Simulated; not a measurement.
# SbEr, PBE: a self-consistent calculation at fixed positions

Program: an electronic-structure code (development build), plane waves with its own PAW datasets. The cell is a known structure type with other elements put in, at an estimated volume. It was generated, and needn't be a real material.

## Input

Lengths are in Å, energies in eV and positions fractional. Keys for the starting density, mixing and convergence are left out.

```yaml
crystal:
  lattice:
    - [0.0, 3.025243, 3.025243]
    - [3.025243, 0.0, 3.025243]
    - [3.025243, 3.025243, 0.0]
  atoms:
    - { symbol: Sb, position: [0.0, 0.0, 0.0] }
    - { symbol: Er, position: [0.5, 0.5, 0.5] }
kpoints:
  mp_grid: { grid: [5, 5, 5], shift: [0.0, 0.0, 0.0] }
magnetization:
  spin_polarized: false
scf:
  occupations: { method: fermi_dirac }
  lower_state_search: "off"
hamiltonian:
  pseudopotentials: { kind: paw }
  xc: pbe
basis:
  ecutwfc: 420
```

## Result

- Free energy: -18572.4164 eV per cell, -9286.2082 eV per atom (its zero depends on the PAW datasets)
- Energy extrapolated to zero smearing: -18572.1443 eV per cell
- Valence electrons: 37
- k-points at the start of the run: 10
- Spin: not polarised

Electrons near each atom are the smooth valence density's integral over a sphere (radii in Å: Sb 1.40, Er 1.40). The spheres may overlap, only waves up to 11 Å⁻¹ are summed, and the values aren't ionic charges.

| Atom | Electrons |
|---|---|
| Sb 1 | 13.31 |
| Er 2 | 20.02 |

Long-wave Fourier components of the smooth valence density, as its integral over the cell times exp(-iG·r), in electrons:

| h k l | d, Å | Re | Im |
|---|---|---|---|
| 0 0 1 | 3.493 | -5.84 | 0.00 |
| 0 1 0 | 3.493 | -5.84 | 0.00 |
| 1 0 0 | 3.493 | -5.84 | 0.00 |
| 1 1 1 | 3.493 | -5.84 | 0.00 |
| 0 1 1 | 3.025 | 23.6 | 0.00 |
| 1 0 1 | 3.025 | 23.6 | 0.00 |
| 1 1 0 | 3.025 | 23.6 | 0.00 |
| 0 1 -1 | 2.139 | 17.3 | 0.00 |
| 1 0 -1 | 2.139 | 17.3 | 0.00 |
| 1 1 2 | 2.139 | 17.3 | 0.00 |
| 1 2 1 | 2.139 | 17.3 | 0.00 |
| 1 -1 0 | 2.139 | 17.3 | 0.00 |
| 2 1 1 | 2.139 | 17.3 | 0.00 |
| 0 1 2 | 1.824 | -4.02 | 0.00 |

This state isn't known to be the ground state.
